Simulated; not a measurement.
# Pd2O2, PBE +U: a self-consistent calculation at fixed positions

Program: an electronic-structure code (development build), plane waves with its own PAW datasets. The cell is a known structure type with other elements put in, at an estimated volume. It was generated, and needn't be a real material.

## Input

Lengths are in Å, energies in eV and positions fractional. Keys for the starting density, mixing and convergence are left out.

```yaml
crystal:
  lattice:
    - [4.46033998, 2.23016999, 2.23016999]
    - [2.23016999, 4.46033998, 2.23016999]
    - [2.23016999, 2.23016999, 4.46033998]
  atoms:
    - { symbol: Pd, position: [0.0, 0.0, 0.0], spin: 2.0 }
    - { symbol: Pd, position: [0.5, 0.5, 0.5], spin: 2.0 }
    - { symbol: O, position: [0.25, 0.25, 0.25] }
    - { symbol: O, position: [0.75, 0.75, 0.75] }
kpoints:
  mp_grid: { grid: [7, 7, 7], shift: [0.5, 0.5, 0.5] }
magnetization:
  spin_polarized: true
scf:
  occupations: { method: fermi_dirac }
hamiltonian:
  pseudopotentials: { kind: paw }
  xc: pbe
  hubbard:
    projectors: all-electron-ortho-atomic
    sites: [{ species: Pd, l: d, u_eff: 1.74 }]
basis:
  ecutwfc: 420
```

## Result

- Free energy: -15074.1463 eV per cell, -3768.5366 eV per atom (its zero depends on the PAW datasets)
- Energy extrapolated to zero smearing: -15074.1381 eV per cell
- Valence electrons: 48
- k-points at the start of the run: 172 (the crystal's symmetry wasn't imposed)
- Spin: collinear
- Total spin moment of the cell: about 0.0 μB

Electrons near each atom are the smooth valence density's integral over a sphere (radii in Å: Pd 1.40, O 0.95). The spheres may overlap, only waves up to 11 Å⁻¹ are summed, and the values aren't ionic charges. The spin moments are the program's own, from other spheres that don't overlap.

| Atom | Electrons | Spin moment, μB |
|---|---|---|
| Pd 1 | 17.21 | -0.83 |
| Pd 2 | 17.21 | 0.83 |
| O 3 | 5.57 | 0.00 |
| O 4 | 5.57 | 0.00 |

Long-wave Fourier components of the smooth valence density, as the integral over the cell of the density times exp(-iG·r), in electrons:

| h k l | d, Å | Re | Im |
|---|---|---|---|
| 1 0 1 | 2.575 | 12.5 | 0.00 |
| 1 1 0 | 2.575 | 12.5 | 0.00 |
| 2 2 2 | 2.575 | 12.5 | 0.00 |
| 0 1 1 | 2.575 | 12.5 | 0.00 |
| 1 2 1 | 2.230 | 24.1 | 0.00 |
| 2 1 1 | 2.230 | 24.1 | 0.00 |
| 1 1 2 | 2.230 | 24.1 | 0.00 |
| 3 3 2 | 1.577 | 13.6 | 0.00 |
| 0 1 -1 | 1.577 | 13.6 | 0.00 |
| 1 -1 0 | 1.577 | 13.6 | 0.00 |
| 3 2 3 | 1.577 | 13.6 | 0.00 |
| 1 0 -1 | 1.577 | 13.6 | 0.00 |
| 2 3 3 | 1.577 | 13.6 | 0.00 |
| 2 1 3 | 1.345 | 3.49 | 0.00 |

This state isn't known to be the ground state.
